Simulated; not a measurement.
# Ba8F15O, PBEsol: a self-consistent calculation at fixed positions

Program: an electronic-structure code (development build), plane waves with its own PAW datasets. The cell is a crystal's, with a point defect. It was generated, and needn't be a real material.

## Input

Lengths are in Å, energies in eV and positions fractional. Keys for the starting density, mixing and convergence are left out.

```yaml
crystal:
  lattice:
    - [0.0, 6.20061754, 6.20061754]
    - [6.20061754, 0.0, 6.20061754]
    - [6.20061754, 6.20061754, 0.0]
  atoms:
    - { symbol: Ba, position: [0.0, 0.0, 0.0] }
    - { symbol: Ba, position: [0.0, 0.0, 0.5] }
    - { symbol: Ba, position: [0.0, 0.5, 0.0] }
    - { symbol: Ba, position: [0.0, 0.5, 0.5] }
    - { symbol: Ba, position: [0.5, 0.0, 0.0] }
    - { symbol: Ba, position: [0.5, 0.0, 0.5] }
    - { symbol: Ba, position: [0.5, 0.5, 0.0] }
    - { symbol: Ba, position: [0.5, 0.5, 0.5] }
    - { symbol: F, position: [0.125, 0.125, 0.125] }
    - { symbol: F, position: [0.125, 0.125, 0.625] }
    - { symbol: F, position: [0.125, 0.625, 0.125] }
    - { symbol: F, position: [0.125, 0.625, 0.625] }
    - { symbol: F, position: [0.625, 0.125, 0.125] }
    - { symbol: F, position: [0.625, 0.125, 0.625] }
    - { symbol: F, position: [0.625, 0.625, 0.125] }
    - { symbol: F, position: [0.625, 0.625, 0.625] }
    - { symbol: F, position: [0.375, 0.375, 0.375] }
    - { symbol: F, position: [0.375, 0.375, 0.875] }
    - { symbol: F, position: [0.375, 0.875, 0.375] }
    - { symbol: F, position: [0.375, 0.875, 0.875] }
    - { symbol: F, position: [0.875, 0.375, 0.375] }
    - { symbol: F, position: [0.875, 0.375, 0.875] }
    - { symbol: F, position: [0.875, 0.875, 0.375] }
    - { symbol: O, position: [0.875, 0.875, 0.875], spin: 1.0 }
kpoints:
  mp_grid: { grid: [3, 3, 3], shift: [0.0, 0.0, 0.0] }
magnetization:
  spin_polarized: true
scf:
  occupations: { method: fermi_dirac }
hamiltonian:
  pseudopotentials: { kind: paw }
  xc: pbesol
basis:
  ecutwfc: 420
```

## Result

- Free energy: -59513.1819 eV per cell, -2479.7159 eV per atom (its zero depends on the PAW datasets)
- Energy extrapolated to zero smearing: -59513.0873 eV per cell
- Valence electrons: 191
- k-points at the start of the run: 4
- Spin: collinear
- Total spin moment of the cell: about 1.0 μB

Electrons near each atom are the smooth valence density's integral over a sphere (radii in Å: Ba 1.40, F 0.96, O 0.95). The spheres may overlap, only waves up to 11 Å⁻¹ are summed, and the values aren't ionic charges. The spin moments are the program's own, from other spheres that don't overlap.

| Atom | Electrons | Spin moment, μB |
|---|---|---|
| Ba 1 | 7.36 | 0.01 |
| Ba 2 | 7.36 | 0.01 |
| Ba 3 | 7.36 | 0.01 |
| Ba 4 | 7.36 | 0.00 |
| Ba 5 | 7.36 | 0.01 |
| Ba 6 | 7.36 | 0.00 |
| Ba 7 | 7.36 | 0.00 |
| Ba 8 | 7.36 | 0.00 |
| F 9 | 6.68 | 0.02 |
| F 10 | 6.68 | 0.01 |
| F 11 | 6.68 | 0.01 |
| F 12 | 6.68 | 0.01 |
| F 13 | 6.68 | 0.01 |
| F 14 | 6.68 | 0.01 |
| F 15 | 6.68 | 0.01 |
| F 16 | 6.69 | 0.00 |
| F 17 | 6.69 | 0.00 |
| F 18 | 6.69 | 0.00 |
| F 19 | 6.69 | 0.00 |
| F 20 | 6.69 | 0.00 |
| F 21 | 6.69 | 0.00 |
| F 22 | 6.69 | 0.00 |
| F 23 | 6.69 | 0.00 |
| O 24 | 5.39 | 0.87 |

Long-wave Fourier components of the smooth valence density, as its integral over the cell times exp(-iG·r), in electrons:

| h k l | d, Å | Re | Im |
|---|---|---|---|
| 0 1 0 | 7.160 | -0.72 | -0.72 |
| 1 0 0 | 7.160 | -0.72 | -0.72 |
| 1 1 1 | 7.160 | 0.72 | -0.72 |
| 0 0 1 | 7.160 | -0.72 | -0.72 |
| 0 1 1 | 6.201 | 0.00 | -1.04 |
| 1 0 1 | 6.201 | 0.00 | -1.04 |
| 1 1 0 | 6.201 | 0.00 | -1.04 |
| 0 1 -1 | 4.385 | -1.07 | 0.00 |
| 1 0 -1 | 4.385 | -1.07 | 0.00 |
| 1 2 1 | 4.385 | 1.07 | 0.00 |
| 1 -1 0 | 4.385 | -1.07 | 0.00 |
| 2 1 1 | 4.385 | 1.07 | 0.00 |
| 1 1 2 | 4.385 | 1.07 | 0.00 |
| 0 2 1 | 3.739 | 0.78 | -0.77 |

This state isn't known to be the ground state.
